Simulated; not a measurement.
# ZnSe2, r2SCAN: a self-consistent calculation at fixed positions

Program: an electronic-structure code (development build), plane waves with its own PAW datasets. The cell is a crystal's, with a point defect. It was generated, and needn't be a real material.

## Input

Lengths are in Å, energies in eV and positions fractional. Keys for the starting density, mixing and convergence are left out.

```yaml
crystal:
  lattice:
    - [-2.838227, 0.020785, 2.858929]
    - [2.840748, -0.005432, 2.86145]
    - [-0.026216, 5.65905, 0.015353]
  atoms:
    - { symbol: Zn, position: [0.988077, 0.503066, 0.24592] }
    - { symbol: Se, position: [0.004196, 0.996574, 0.991149] }
    - { symbol: Se, position: [0.501891, 0.494915, 0.500733] }
kpoints:
  mp_grid: { grid: [5, 5, 3], shift: [0.5, 0.0, 0.0] }
magnetization:
  spin_polarized: false
scf:
  occupations: { method: fermi_dirac }
  lower_state_search: "off"
hamiltonian:
  pseudopotentials: { kind: paw }
  xc: r2scan
basis:
  ecutwfc: 500
```

## Result

- Free energy: -14281.5311 eV per cell, -4760.5104 eV per atom (its zero depends on the PAW datasets)
- Energy extrapolated to zero smearing: -14281.4667 eV per cell
- Valence electrons: 44
- k-points at the start of the run: 38
- Spin: not polarised

Electrons near each atom are the smooth valence density's integral over a sphere (radii in Å: Zn 1.40, Se 1.40). The spheres may overlap, only waves up to 11 Å⁻¹ are summed, and the values aren't ionic charges.

| Atom | Electrons |
|---|---|
| Zn 1 | 11.25 |
| Se 2 | 14.75 |
| Se 3 | 14.76 |

Long-wave Fourier components of the smooth valence density, as the integral over the cell of the density times exp(-iG·r), in electrons:

| h k l | d, Å | Re | Im |
|---|---|---|---|
| 0 0 1 | 5.659 | 0.24 | -9.72 |
| 0 1 0 | 4.032 | -9.56 | 0.05 |
| 1 0 0 | 4.028 | 9.52 | 0.54 |
| 1 0 1 | 3.298 | 23.8 | -8.62 |
| 0 1 -1 | 3.288 | 22.5 | -8.75 |
| 0 1 1 | 3.279 | 22.7 | 9.97 |
| 1 0 -1 | 3.266 | 22.3 | 7.73 |
| 1 1 0 | 2.860 | 12.8 | -0.30 |
| 1 -1 0 | 2.839 | 12.7 | -1.73 |
| 0 0 2 | 2.829 | 12.5 | 0.64 |
| 1 1 1 | 2.558 | -0.64 | 7.96 |
| 1 -1 1 | 2.547 | -0.91 | 8.10 |
| 1 1 -1 | 2.547 | 0.22 | -8.42 |
| 1 -1 -1 | 2.529 | 0.48 | -8.17 |

This state isn't known to be the ground state.
